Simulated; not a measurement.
# La6Ni2Co2, a composed functional: a self-consistent calculation at fixed positions

Program: an electronic-structure code (development build), plane waves with its own PAW datasets. The cell is a known structure type with other elements put in, at an estimated volume. It was generated, and needn't be a real material.

## Input

Lengths are in Å, energies in eV and positions fractional. Keys for the starting density, mixing and convergence are left out.

```yaml
crystal:
  lattice:
    - [0.0, 3.94025, 0.0]
    - [6.929394, -1.970125, 0.0]
    - [3.221778, 0.0, -9.314993]
  atoms:
    - { symbol: La, position: [0.36691, 0.73382, 0.99913] }
    - { symbol: La, position: [0.63309, 0.26618, 0.00087] }
    - { symbol: La, position: [0.36179, 0.72358, 0.37397] }
    - { symbol: La, position: [0.63821, 0.27642, 0.62603] }
    - { symbol: La, position: [0.10373, 0.20746, 0.3227] }
    - { symbol: La, position: [0.89627, 0.79254, 0.6773] }
    - { symbol: Ni, position: [0.0354, 0.0708, 0.8575] }
    - { symbol: Ni, position: [0.9646, 0.9292, 0.1425] }
    - { symbol: Co, position: [0.2378, 0.4756, 0.7629] }
    - { symbol: Co, position: [0.7622, 0.5244, 0.2371] }
kpoints:
  mp_grid: { grid: [5, 3, 2], shift: [0.0, 0.5, 0.0] }
magnetization:
  spin_polarized: false
scf:
  occupations: { method: methfessel_paxton, width: 0.276 }
  lower_state_search: "off"
hamiltonian:
  pseudopotentials: { kind: paw }
  xc: { exchange: { b88: 0.18, rpw86: 0.82 }, correlation: lyp }
basis:
  ecutwfc: 420
```

## Result

- Free energy: -59802.5719 eV per cell, -5980.2572 eV per atom (its zero depends on the PAW datasets)
- Energy extrapolated to zero smearing: -59802.5673 eV per cell
- Valence electrons: 136
- k-points at the start of the run: 16
- Spin: not polarised

Electrons near each atom are the smooth valence density's integral over a sphere (radii in Å: La 1.40, Ni 1.38, Co 1.39). The spheres may overlap, only waves up to 11 Å⁻¹ are summed, and the values aren't ionic charges.

| Atom | Electrons |
|---|---|
| La 1 | 8.32 |
| La 2 | 8.32 |
| La 3 | 8.31 |
| La 4 | 8.31 |
| La 5 | 8.33 |
| La 6 | 8.33 |
| Ni 7 | 17.65 |
| Ni 8 | 17.65 |
| Co 9 | 16.63 |
| Co 10 | 16.63 |

Long-wave Fourier components of the smooth valence density, as its integral over the cell times exp(-iG·r), in electrons:

| h k l | d, Å | Re | Im |
|---|---|---|---|
| 0 0 1 | 9.315 | 21.7 | 0.00 |
| 0 1 0 | 6.549 | -1.00 | 0.00 |
| 0 1 1 | 6.438 | 28.1 | 0.00 |
| 0 1 -1 | 4.685 | 1.34 | 0.00 |
| 0 0 2 | 4.657 | -31.4 | 0.00 |
| 0 1 2 | 4.565 | 30.2 | 0.00 |
| 1 0 0 | 3.773 | 25.7 | 0.00 |
| 1 -1 0 | 3.773 | 25.7 | 0.00 |
| 1 0 1 | 3.618 | 33.4 | 0.00 |
| 1 -1 -1 | 3.618 | 33.4 | 0.00 |
| 0 2 1 | 3.463 | 16.9 | 0.00 |
| 1 0 -1 | 3.388 | -8.93 | 0.00 |
| 1 -1 1 | 3.388 | -8.93 | 0.00 |
| 0 1 -2 | 3.318 | 7.50 | 0.00 |

This state isn't known to be the ground state.
